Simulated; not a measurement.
# Bi2O4HoBr, PBE: a self-consistent calculation at fixed positions

Program: an electronic-structure code (development build), plane waves with its own PAW datasets. The cell matches entry 1526523 of the Crystallography Open Database, at 0.997 times its volume per atom.

## Input

Lengths are in Å, energies in eV and positions fractional. Keys for the starting density, mixing and convergence are left out.

```yaml
crystal:
  lattice:
    - [3.863065, 0.0, 0.0]
    - [0.0, 3.863065, 0.0]
    - [0.0, 0.0, 9.136458]
  atoms:
    - { symbol: Bi, position: [0.5, 0.5, 0.7284] }
    - { symbol: Bi, position: [0.5, 0.5, 0.2716] }
    - { symbol: O, position: [0.5, 0.0, 0.847] }
    - { symbol: O, position: [0.0, 0.5, 0.847] }
    - { symbol: O, position: [0.5, 0.0, 0.153] }
    - { symbol: O, position: [0.0, 0.5, 0.153] }
    - { symbol: Ho, position: [0.0, 0.0, 0.0] }
    - { symbol: Br, position: [0.0, 0.0, 0.5] }
kpoints:
  mp_grid: { grid: [5, 5, 2], shift: [0.5, 0.5, 0.5] }
magnetization:
  spin_polarized: false
scf:
  occupations: { method: fermi_dirac }
  lower_state_search: "off"
hamiltonian:
  pseudopotentials: { kind: paw }
  xc: pbe
basis:
  ecutwfc: 420
```

## Result

- Free energy: -41167.5614 eV per cell, -5145.9452 eV per atom (its zero depends on the PAW datasets)
- Energy extrapolated to zero smearing: -41167.2276 eV per cell
- Valence electrons: 82
- k-points at the start of the run: 6
- Spin: not polarised

Electrons near each atom are the smooth valence density's integral over a sphere (radii in Å: Bi 1.40, O 0.95, Ho 1.40, Br 1.40). The spheres may overlap, only waves up to 11 Å⁻¹ are summed, and the values aren't ionic charges.

| Atom | Electrons |
|---|---|
| Bi 1 | 12.78 |
| Bi 2 | 12.78 |
| O 3 | 5.70 |
| O 4 | 5.70 |
| O 5 | 5.70 |
| O 6 | 5.70 |
| Ho 7 | 18.96 |
| Br 8 | 6.08 |

Long-wave Fourier components of the smooth valence density, as its integral over the cell times exp(-iG·r), in electrons:

| h k l | d, Å | Re | Im |
|---|---|---|---|
| 0 0 1 | 9.136 | 23.0 | 0.00 |
| 0 0 2 | 4.568 | -6.68 | 0.00 |
| 0 1 0 | 3.863 | 0.39 | 0.00 |
| 1 0 0 | 3.863 | 0.39 | 0.00 |
| 0 1 1 | 3.558 | 13.9 | 0.00 |
| 0 1 -1 | 3.558 | 13.9 | 0.00 |
| 1 0 1 | 3.558 | 13.9 | 0.00 |
| 1 0 -1 | 3.558 | 13.9 | 0.00 |
| 0 0 3 | 3.046 | -0.57 | 0.00 |
| 0 1 2 | 2.950 | 31.0 | 0.00 |
| 0 1 -2 | 2.950 | 31.0 | 0.00 |
| 1 0 2 | 2.950 | 31.0 | 0.00 |
| 1 0 -2 | 2.950 | 31.0 | 0.00 |
| 1 1 0 | 2.732 | 12.2 | 0.00 |

This state isn't known to be the ground state.
